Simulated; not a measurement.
# Ba2FZn2Sb2, a composed functional: a self-consistent calculation at fixed positions

Program: an electronic-structure code (development build), plane waves with its own PAW datasets. The cell is a crystal's, with a point defect. It was generated, and needn't be a real material.

## Input

Lengths are in Å, energies in eV and positions fractional. Keys for the starting density, mixing and convergence are left out.

```yaml
crystal:
  lattice:
    - [4.395968, 0.028915, 0.001449]
    - [0.028915, 4.370433, 0.035151]
    - [0.003194, 0.077448, 9.594979]
  atoms:
    - { symbol: Ba, position: [0.702582, 0.816935, 0.394829] }
    - { symbol: Ba, position: [0.201579, 0.241431, 0.651069] }
    - { symbol: F, position: [0.228592, 0.778023, 0.485638] }
    - { symbol: Zn, position: [0.165111, 0.734967, 0.023901] }
    - { symbol: Zn, position: [0.757942, 0.214032, 0.992552] }
    - { symbol: Sb, position: [0.287171, 0.243447, 0.155402] }
    - { symbol: Sb, position: [0.745897, 0.744587, 0.822301] }
kpoints:
  mp_grid: { grid: [4, 4, 2], shift: [0.5, 0.0, 0.0] }
magnetization:
  spin_polarized: false
scf:
  occupations: { method: gaussian, width: 0.017 }
  lower_state_search: "off"
hamiltonian:
  pseudopotentials: { kind: paw }
  xc: { exchange: rpw86, correlation: none }
basis:
  ecutwfc: 420
```

## Result

- Free energy: -32192.9101 eV per cell, -4598.9872 eV per atom (its zero depends on the PAW datasets)
- Energy extrapolated to zero smearing: -32192.9096 eV per cell
- Valence electrons: 81
- k-points at the start of the run: 16
- Spin: not polarised

Electrons near each atom are the smooth valence density's integral over a sphere (radii in Å: Ba 1.40, F 0.96, Zn 1.40, Sb 1.40). The spheres may overlap, only waves up to 11 Å⁻¹ are summed, and the values aren't ionic charges.

| Atom | Electrons |
|---|---|
| Ba 1 | 7.44 |
| Ba 2 | 7.40 |
| F 3 | 6.76 |
| Zn 4 | 11.33 |
| Zn 5 | 11.32 |
| Sb 6 | 13.33 |
| Sb 7 | 13.30 |

Long-wave Fourier components of the smooth valence density, as its integral over the cell times exp(-iG·r), in electrons:

| h k l | d, Å | Re | Im |
|---|---|---|---|
| 0 0 1 | 9.594 | 18.1 | 0.97 |
| 0 0 2 | 4.797 | 13.8 | -2.42 |
| 1 0 0 | 4.396 | 3.45 | -4.45 |
| 0 1 0 | 4.370 | 5.09 | 5.86 |
| 0 1 1 | 4.001 | -11.0 | -9.57 |
| 1 0 1 | 3.997 | -10.7 | 8.50 |
| 1 0 -1 | 3.995 | 17.2 | 1.96 |
| 0 1 -1 | 3.953 | 7.91 | -6.26 |
| 0 1 2 | 3.257 | -18.6 | 6.53 |
| 1 0 2 | 3.242 | -19.5 | -5.82 |
| 1 0 -2 | 3.240 | 30.9 | -2.75 |
| 0 1 -2 | 3.205 | 23.3 | 3.82 |
| 0 0 3 | 3.198 | -2.10 | -10.4 |
| 1 1 0 | 3.120 | -4.11 | 6.79 |

This state isn't known to be the ground state.
